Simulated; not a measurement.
# MoH3, PBE: a self-consistent calculation at fixed positions

Program: an electronic-structure code (development build), plane waves with its own PAW datasets. The system is an isolated atom, molecule or cluster in a periodic box.

## Input

Lengths are in Å, energies in eV and positions fractional. Keys for the starting density, mixing and convergence are left out.

```yaml
crystal:
  lattice:
    - [13.921159, 0.0, 0.0]
    - [0.0, 13.921159, 0.0]
    - [0.0, 0.0, 13.921159]
  atoms:
    - { symbol: Mo, position: [0.5, 0.5, 0.5], spin: 2 }
    - { symbol: H, position: [0.627157105, 0.5, 0.5] }
    - { symbol: H, position: [0.436421448, 0.610121283, 0.5] }
    - { symbol: H, position: [0.436421448, 0.389878717, 0.5] }
kpoints:
  mp_grid: { grid: [1, 1, 1], shift: [0.0, 0.0, 0.0] }
magnetization:
  spin_polarized: true
scf:
  occupations: { method: fermi_dirac }
hamiltonian:
  pseudopotentials: { kind: paw }
  xc: pbe
basis:
  ecutwfc: 420
```

## Result

- Free energy: -4998.0847 eV per cell, -1249.5212 eV per atom (its zero depends on the PAW datasets)
- Energy extrapolated to zero smearing: -4998.0845 eV per cell
- Valence electrons: 17
- k-points at the start of the run: 1
- Spin: collinear
- Total spin moment of the cell: about 3.0 μB

Electrons near each atom are the smooth valence density's integral over a sphere (radii in Å: Mo 1.40, H 0.66). The spheres may overlap, only waves up to 11 Å⁻¹ are summed, and the values aren't ionic charges. The spin moments are the program's own, from other spheres that don't overlap.

| Atom | Electrons | Spin moment, μB |
|---|---|---|
| Mo 1 | 12.42 | 1.19 |
| H 2 | 0.66 | -0.04 |
| H 3 | 0.66 | -0.05 |
| H 4 | 0.66 | -0.05 |

Long-wave Fourier components of the smooth valence density, as its integral over the cell times exp(-iG·r), in electrons:

| h k l | d, Å | Re | Im |
|---|---|---|---|
| 0 0 1 | 13.921 | -16.5 | 0.00 |
| 0 1 0 | 13.921 | -16.0 | 0.00 |
| 1 0 0 | 13.921 | -16.0 | -0.07 |
| 0 1 1 | 9.844 | 15.5 | 0.00 |
| 0 1 -1 | 9.844 | 15.5 | 0.00 |
| 1 0 1 | 9.844 | 15.5 | 0.07 |
| 1 0 -1 | 9.844 | 15.5 | 0.07 |
| 1 1 0 | 9.844 | 15.1 | -0.14 |
| 1 -1 0 | 9.844 | 15.1 | -0.14 |
| 1 1 1 | 8.037 | -14.6 | 0.13 |
| 1 1 -1 | 8.037 | -14.6 | 0.13 |
| 1 -1 1 | 8.037 | -14.6 | 0.13 |
| 1 -1 -1 | 8.037 | -14.6 | 0.13 |
| 0 0 2 | 6.961 | 15.1 | 0.00 |

This state isn't known to be the ground state.
